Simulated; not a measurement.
# Ga, r2SCAN: a self-consistent calculation at fixed positions

Program: an electronic-structure code (development build), plane waves with its own PAW datasets. The system is an isolated atom, molecule or cluster in a periodic box.

## Input

Lengths are in Å, energies in eV and positions fractional. Keys for the starting density, mixing and convergence are left out.

```yaml
crystal:
  lattice:
    - [9.915265, 0.0, 0.0]
    - [0.0, 8.494558, 0.0]
    - [0.0, 0.0, 10.319304]
  atoms:
    - { symbol: Ga, position: [0.045708, 0.164436, 0.32288] }
kpoints:
  mp_grid: { grid: [1, 1, 1], shift: [0.0, 0.0, 0.0] }
magnetization:
  spin_polarized: false
scf:
  occupations: { method: fermi_dirac, width: 0.0773 }
  lower_state_search: "off"
hamiltonian:
  pseudopotentials: { kind: paw }
  xc: r2scan
basis:
  ecutwfc: 500
```

## Result

- Free energy: -3787.0726 eV per cell, -3787.0726 eV per atom (its zero depends on the PAW datasets)
- Energy extrapolated to zero smearing: -3786.9743 eV per cell
- Valence electrons: 13
- k-points at the start of the run: 1
- Spin: not polarised

Electrons near each atom are the smooth valence density's integral over a sphere (radii in Å: Ga 1.40). The spheres may overlap, only waves up to 11 Å⁻¹ are summed, and the values aren't ionic charges.

| Atom | Electrons |
|---|---|
| Ga 1 | 11.48 |

Long-wave Fourier components of the smooth valence density, as its integral over the cell times exp(-iG·r), in electrons:

| h k l | d, Å | Re | Im |
|---|---|---|---|
| 0 0 1 | 10.319 | -5.48 | -11.1 |
| 1 0 0 | 9.915 | 11.9 | -3.51 |
| 0 1 0 | 8.495 | 6.28 | -10.5 |
| 1 0 1 | 7.150 | -8.05 | -8.73 |
| 1 0 -1 | 7.150 | -2.02 | 11.7 |
| 0 1 1 | 6.558 | -11.7 | -0.94 |
| 0 1 -1 | 6.558 | 6.40 | 9.88 |
| 1 1 0 | 6.451 | 2.91 | -11.4 |
| 1 -1 0 | 6.451 | 8.62 | 7.97 |
| 1 1 1 | 5.470 | -11.1 | 2.33 |
| 1 1 -1 | 5.470 | 8.59 | 7.36 |
| 1 -1 1 | 5.470 | 3.21 | -10.8 |
| 1 -1 -1 | 5.470 | -10.6 | 4.06 |
| 0 0 2 | 5.160 | -6.73 | 8.76 |

This state isn't known to be the ground state.
